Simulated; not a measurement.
# Ba3In2Br2N5, PBE: a self-consistent calculation at fixed positions

Program: an electronic-structure code (development build), plane waves with its own PAW datasets. The cell is a known structure type with other elements put in, at an estimated volume. It was generated, and needn't be a real material.

## Input

Lengths are in Å, energies in eV and positions fractional. Keys for the starting density, mixing and convergence are left out.

```yaml
crystal:
  lattice:
    - [0.0, 4.255714, 0.0]
    - [4.255714, 0.0, 0.0]
    - [2.127857, 2.127857, -12.930986]
  atoms:
    - { symbol: Ba, position: [0.5, 0.5, 0.0] }
    - { symbol: Ba, position: [0.3448, 0.3448, 0.3104] }
    - { symbol: Ba, position: [0.6552, 0.6552, 0.6896] }
    - { symbol: In, position: [0.0794, 0.0794, 0.8412] }
    - { symbol: In, position: [0.9206, 0.9206, 0.1588] }
    - { symbol: Br, position: [0.2048, 0.2048, 0.5904] }
    - { symbol: Br, position: [0.7952, 0.7952, 0.4096] }
    - { symbol: "N", position: [0.5896, 0.0896, 0.8208] }
    - { symbol: "N", position: [0.0896, 0.5896, 0.8208] }
    - { symbol: "N", position: [0.4104, 0.9104, 0.1792] }
    - { symbol: "N", position: [0.9104, 0.4104, 0.1792] }
    - { symbol: "N", position: [0.0, 0.0, 0.0] }
kpoints:
  mp_grid: { grid: [4, 4, 2], shift: [0.0, 0.0, 0.0] }
magnetization:
  spin_polarized: false
scf:
  occupations: { method: gaussian, width: 0.0391 }
  lower_state_search: "off"
hamiltonian:
  pseudopotentials: { kind: paw }
  xc: pbe
basis:
  ecutwfc: 420
```

## Result

- Free energy: -36531.3800 eV per cell, -3044.2817 eV per atom (its zero depends on the PAW datasets)
- Energy extrapolated to zero smearing: -36531.3734 eV per cell
- Valence electrons: 95
- k-points at the start of the run: 14
- Spin: not polarised

Electrons near each atom are the smooth valence density's integral over a sphere (radii in Å: Ba 1.40, In 1.40, Br 1.40, N 1.02). The spheres may overlap, only waves up to 11 Å⁻¹ are summed, and the values aren't ionic charges.

| Atom | Electrons |
|---|---|
| Ba 1 | 7.37 |
| Ba 2 | 7.45 |
| Ba 3 | 7.45 |
| In 4 | 11.92 |
| In 5 | 11.92 |
| Br 6 | 6.13 |
| Br 7 | 6.13 |
| N 8 | 4.66 |
| N 9 | 4.66 |
| N 10 | 4.66 |
| N 11 | 4.66 |
| N 12 | 4.71 |

Long-wave Fourier components of the smooth valence density, as its integral over the cell times exp(-iG·r), in electrons:

| h k l | d, Å | Re | Im |
|---|---|---|---|
| 0 0 1 | 12.931 | 18.1 | 0.00 |
| 0 0 2 | 6.465 | -14.9 | 0.00 |
| 0 0 3 | 4.310 | -14.0 | 0.00 |
| 0 1 0 | 4.199 | 11.6 | 0.00 |
| 0 1 1 | 4.199 | 11.6 | 0.00 |
| 1 0 0 | 4.199 | 11.6 | 0.00 |
| 1 0 1 | 4.199 | 11.6 | 0.00 |
| 0 1 2 | 3.816 | 3.93 | 0.00 |
| 0 1 -1 | 3.816 | 3.93 | 0.00 |
| 1 0 2 | 3.816 | 3.93 | 0.00 |
| 1 0 -1 | 3.816 | 3.93 | 0.00 |
| 0 1 3 | 3.286 | -7.78 | 0.00 |
| 0 1 -2 | 3.286 | -7.78 | 0.00 |
| 1 0 3 | 3.286 | -7.78 | 0.00 |

This state isn't known to be the ground state.
